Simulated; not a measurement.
# Lu2P8, r2SCAN: a self-consistent calculation at fixed positions

Program: an electronic-structure code (development build), plane waves with its own PAW datasets. The cell is a known structure type with other elements put in, at an estimated volume. It was generated, and needn't be a real material.

## Input

Lengths are in Å, energies in eV and positions fractional. Keys for the starting density, mixing and convergence are left out.

```yaml
crystal:
  lattice:
    - [5.552298, 0.0, 0.0]
    - [0.0, 5.552298, 0.0]
    - [0.0, 0.0, 5.803172]
  atoms:
    - { symbol: Lu, position: [0.0, 0.0, 0.235] }
    - { symbol: Lu, position: [0.0, 0.0, 0.735] }
    - { symbol: P, position: [0.144, 0.3278, 0.0] }
    - { symbol: P, position: [0.6722, 0.144, 0.0] }
    - { symbol: P, position: [0.856, 0.6722, 0.0] }
    - { symbol: P, position: [0.3278, 0.856, 0.0] }
    - { symbol: P, position: [0.856, 0.3278, 0.5] }
    - { symbol: P, position: [0.3278, 0.144, 0.5] }
    - { symbol: P, position: [0.144, 0.6722, 0.5] }
    - { symbol: P, position: [0.6722, 0.856, 0.5] }
kpoints:
  mp_grid: { grid: [3, 3, 3], shift: [0.0, 0.0, 0.0] }
magnetization:
  spin_polarized: false
scf:
  occupations: { method: fermi_dirac }
  lower_state_search: "off"
hamiltonian:
  pseudopotentials: { kind: paw }
  xc: r2scan
basis:
  ecutwfc: 500
```

## Result

- Free energy: -35552.7055 eV per cell, -3555.2705 eV per atom (its zero depends on the PAW datasets)
- Energy extrapolated to zero smearing: -35552.6121 eV per cell
- Valence electrons: 90
- k-points at the start of the run: 6
- Spin: not polarised

Electrons near each atom are the smooth valence density's integral over a sphere (radii in Å: Lu 1.40, P 1.39). The spheres may overlap, only waves up to 11 Å⁻¹ are summed, and the values aren't ionic charges.

| Atom | Electrons |
|---|---|
| Lu 1 | 24.03 |
| Lu 2 | 24.03 |
| P 3 | 4.46 |
| P 4 | 4.46 |
| P 5 | 4.46 |
| P 6 | 4.46 |
| P 7 | 4.46 |
| P 8 | 4.46 |
| P 9 | 4.46 |
| P 10 | 4.46 |

Long-wave Fourier components of the smooth valence density, as its integral over the cell times exp(-iG·r), in electrons:

| h k l | d, Å | Re | Im |
|---|---|---|---|
| 0 1 0 | 5.552 | 46.3 | 0.00 |
| 1 0 0 | 5.552 | 46.3 | 0.00 |
| 1 1 0 | 3.926 | 33.5 | 0.00 |
| 1 -1 0 | 3.926 | 33.5 | 0.00 |
| 0 0 2 | 2.902 | -20.9 | -6.43 |
| 0 2 0 | 2.776 | 28.4 | 0.00 |
| 2 0 0 | 2.776 | 28.4 | 0.00 |
| 0 1 2 | 2.572 | -29.7 | -5.92 |
| 0 1 -2 | 2.572 | -29.7 | 5.92 |
| 1 0 2 | 2.572 | -29.7 | -5.92 |
| 1 0 -2 | 2.572 | -29.7 | 5.92 |
| 1 2 0 | 2.483 | 29.2 | 0.00 |
| 1 -2 0 | 2.483 | 29.2 | 0.00 |
| 2 1 0 | 2.483 | 29.2 | 0.00 |

This state isn't known to be the ground state.
